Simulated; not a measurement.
# Cu2Si2Ho2, a composed functional: a self-consistent calculation at fixed positions

Program: an electronic-structure code (development build), plane waves with its own PAW datasets. The cell matches entry 1542218 of the Crystallography Open Database, at 1.026 times its volume per atom.

## Input

Lengths are in Å, energies in eV and positions fractional. Keys for the starting density, mixing and convergence are left out.

```yaml
crystal:
  lattice:
    - [4.17208619, 0.0, 0.0]
    - [-2.0860431, 3.61313556, 0.0]
    - [0.0, 0.0, 7.41737828]
  atoms:
    - { symbol: Cu, position: [0.3333, 0.6667, 0.25], spin: 1.0 }
    - { symbol: Cu, position: [0.6666, 0.3333, 0.75], spin: 1.0 }
    - { symbol: Si, position: [0.3333, 0.6667, 0.75], spin: 0.0 }
    - { symbol: Si, position: [0.6666, 0.3333, 0.25], spin: 0.0 }
    - { symbol: Ho, position: [0.0, 0.0, 0.0], spin: -4.0 }
    - { symbol: Ho, position: [0.0, 0.0, 0.5], spin: -4.0 }
kpoints:
  mp_grid: { grid: [5, 5, 3], shift: [0.0, 0.0, 0.0] }
magnetization:
  spin_polarized: true
scf:
  occupations: { method: fermi_dirac }
hamiltonian:
  pseudopotentials: { kind: paw }
  xc:
    exchange: { pbe: { weight: 1.0, kappa: 0.466, mu: 0.2341 } }
    correlation: { pbe: 1.0 }
basis:
  ecutwfc: 420
```

## Result

- Free energy: -37160.0849 eV per cell, -6193.3475 eV per atom (its zero depends on the PAW datasets)
- Energy extrapolated to zero smearing: -37159.9775 eV per cell
- Valence electrons: 88
- k-points at the start of the run: 38 (the crystal's symmetry wasn't imposed)
- Spin: collinear
- Total spin moment of the cell: about -7.5 μB

Electrons near each atom are the smooth valence density's integral over a sphere (radii in Å: Cu 1.40, Si 1.40, Ho 1.40). The spheres may overlap, only waves up to 11 Å⁻¹ are summed, and the values aren't ionic charges. The spin moments are the program's own, from other spheres that don't overlap.

| Atom | Electrons | Spin moment, μB |
|---|---|---|
| Cu 1 | 18.81 | -0.02 |
| Cu 2 | 18.81 | -0.02 |
| Si 3 | 3.48 | -0.01 |
| Si 4 | 3.48 | -0.01 |
| Ho 5 | 18.89 | -3.68 |
| Ho 6 | 18.90 | -3.68 |

Long-wave Fourier components of the smooth valence density, as its integral over the cell times exp(-iG·r), in electrons:

| h k l | d, Å | Re | Im |
|---|---|---|---|
| 0 0 2 | 3.709 | -4.58 | 0.00 |
| 0 1 0 | 3.613 | 12.8 | 0.00 |
| 1 -1 0 | 3.613 | 12.8 | -0.01 |
| 1 0 0 | 3.613 | 12.8 | -0.01 |
| 0 1 1 | 3.248 | 23.7 | 0.00 |
| 0 1 -1 | 3.248 | -23.7 | 0.00 |
| 1 -1 1 | 3.248 | 23.7 | 0.01 |
| 1 -1 -1 | 3.248 | -23.7 | -0.01 |
| 1 0 1 | 3.248 | -23.7 | -0.01 |
| 1 0 -1 | 3.248 | 23.7 | 0.01 |
| 0 1 2 | 2.588 | 38.2 | 0.00 |
| 0 1 -2 | 2.588 | 38.2 | 0.00 |
| 1 -1 2 | 2.588 | 38.2 | 0.00 |
| 1 -1 -2 | 2.588 | 38.2 | 0.00 |

This state isn't known to be the ground state. An open f shell has many self-consistent states, and a run often ends in a higher one.
